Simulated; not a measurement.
# ReVO6Ba2, r2SCANh: a self-consistent calculation at fixed positions

Program: an electronic-structure code (development build), plane waves with its own PAW datasets. The cell is a known structure type with other elements put in, at an estimated volume. It was generated, and needn't be a real material.

## Input

Lengths are in Å, energies in eV and positions fractional. Keys for the starting density, mixing and convergence are left out.

```yaml
crystal:
  lattice:
    - [0.0, 4.078762, 4.078762]
    - [4.078762, 0.0, 4.078762]
    - [4.078762, 4.078762, 0.0]
  atoms:
    - { symbol: Re, position: [0.0, 0.0, 0.0] }
    - { symbol: V, position: [0.5, 0.5, 0.5] }
    - { symbol: O, position: [0.75, 0.25, 0.25] }
    - { symbol: O, position: [0.25, 0.75, 0.25] }
    - { symbol: O, position: [0.25, 0.75, 0.75] }
    - { symbol: O, position: [0.75, 0.25, 0.75] }
    - { symbol: O, position: [0.25, 0.25, 0.75] }
    - { symbol: O, position: [0.75, 0.75, 0.25] }
    - { symbol: Ba, position: [0.25, 0.25, 0.25] }
    - { symbol: Ba, position: [0.75, 0.75, 0.75] }
kpoints:
  mp_grid: { grid: [2, 2, 2], shift: [0, 0, 0] }
magnetization:
  spin_polarized: false
scf:
  occupations: { method: fermi_dirac }
hamiltonian:
  pseudopotentials: { kind: paw }
  xc: r2scanh
basis:
  ecutwfc: 500
```

## Result

The hybrid ran on the mesh above. Its free energy and density were then corrected to a 4×4×4 mesh, by adding the change that an r2SCAN run showed between the two meshes.

- Free energy: -29144.0709 eV per cell, -2914.4071 eV per atom (its zero depends on the PAW datasets)
- Valence electrons: 84
- k-points at the start of the run: 3
- Spin: not polarised

Electrons near each atom are the smooth valence density's integral over a sphere (radii in Å: Re 1.40, V 1.40, O 0.95, Ba 1.40). The spheres may overlap, only waves up to 11 Å⁻¹ are summed, and the values aren't ionic charges.

| Atom | Electrons |
|---|---|
| Re 1 | 13.88 |
| V 2 | 12.50 |
| O 3 | 5.72 |
| O 4 | 5.72 |
| O 5 | 5.72 |
| O 6 | 5.72 |
| O 7 | 5.72 |
| O 8 | 5.72 |
| Ba 9 | 7.38 |
| Ba 10 | 7.38 |

Long-wave Fourier components of the smooth valence density, as its integral over the cell times exp(-iG·r), in electrons:

| h k l | d, Å | Re | Im |
|---|---|---|---|
| 0 0 1 | 4.710 | 0.87 | 0.00 |
| 0 1 0 | 4.710 | 0.87 | 0.00 |
| 1 0 0 | 4.710 | 0.87 | 0.00 |
| 1 1 1 | 4.710 | 0.87 | 0.00 |
| 0 1 1 | 4.079 | 19.8 | 0.00 |
| 1 0 1 | 4.079 | 19.8 | 0.00 |
| 1 1 0 | 4.079 | 19.8 | 0.00 |
| 0 1 -1 | 2.884 | 13.1 | 0.00 |
| 1 0 -1 | 2.884 | 13.1 | 0.00 |
| 1 1 2 | 2.884 | 13.1 | 0.00 |
| 1 2 1 | 2.884 | 13.1 | 0.00 |
| 1 -1 0 | 2.884 | 13.1 | 0.00 |
| 2 1 1 | 2.884 | 13.1 | 0.00 |
| 0 1 2 | 2.460 | -0.59 | 0.00 |

This state isn't known to be the ground state.
